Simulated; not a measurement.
# ScRh3, r2SCAN: a self-consistent calculation at fixed positions

Program: an electronic-structure code (development build), plane waves with its own PAW datasets. The cell is disordered. It was generated, and needn't be a real material.

## Input

Lengths are in Å, energies in eV and positions fractional. Keys for the starting density, mixing and convergence are left out.

```yaml
crystal:
  lattice:
    - [4.771277, 0.034746, -0.213718]
    - [0.966023, 3.623827, -0.108806]
    - [-0.041957, 0.410631, 3.645999]
  atoms:
    - { symbol: Sc, position: [0.839674, 0.821336, 0.621312] }
    - { symbol: Rh, position: [0.692624, 0.337795, 0.07075] }
    - { symbol: Rh, position: [0.28737, 0.236475, 0.638911] }
    - { symbol: Rh, position: [0.245825, 0.815608, 0.168721] }
kpoints:
  mp_grid: { grid: [4, 5, 5], shift: [0.0, 0.5, 0.0] }
magnetization:
  spin_polarized: false
scf:
  occupations: { method: fermi_dirac, width: 0.1286 }
  lower_state_search: "off"
hamiltonian:
  pseudopotentials: { kind: paw }
  xc: r2scan
basis:
  ecutwfc: 500
```

## Result

- Free energy: -21387.0939 eV per cell, -5346.7735 eV per atom (its zero depends on the PAW datasets)
- Energy extrapolated to zero smearing: -21386.9702 eV per cell
- Valence electrons: 62
- k-points at the start of the run: 51
- Spin: not polarised

Electrons near each atom are the smooth valence density's integral over a sphere (radii in Å: Sc 1.40, Rh 1.40). The spheres may overlap, only waves up to 11 Å⁻¹ are summed, and the values aren't ionic charges.

| Atom | Electrons |
|---|---|
| Sc 1 | 9.87 |
| Rh 2 | 16.43 |
| Rh 3 | 16.47 |
| Rh 4 | 16.51 |

Long-wave Fourier components of the smooth valence density, as the integral over the cell of the density times exp(-iG·r), in electrons:

| h k l | d, Å | Re | Im |
|---|---|---|---|
| 1 0 0 | 4.591 | -3.21 | -7.20 |
| 0 0 1 | 3.647 | 3.96 | -1.55 |
| 0 1 0 | 3.601 | 2.69 | -4.89 |
| 1 1 0 | 3.301 | 7.04 | 1.03 |
| 1 0 -1 | 2.971 | -3.36 | 4.88 |
| 1 0 1 | 2.753 | -4.49 | 7.87 |
| 0 1 1 | 2.693 | 3.04 | 0.49 |
| 1 -1 0 | 2.521 | 0.08 | -14.5 |
| 1 1 1 | 2.485 | 11.9 | -26.9 |
| 0 1 -1 | 2.450 | -11.8 | -1.58 |
| 1 1 -1 | 2.411 | 26.3 | 11.9 |
| 2 0 0 | 2.295 | -23.4 | 2.17 |
| 2 1 0 | 2.228 | -5.88 | 7.72 |
| 1 -1 -1 | 2.189 | -12.2 | -21.8 |

This state isn't known to be the ground state.
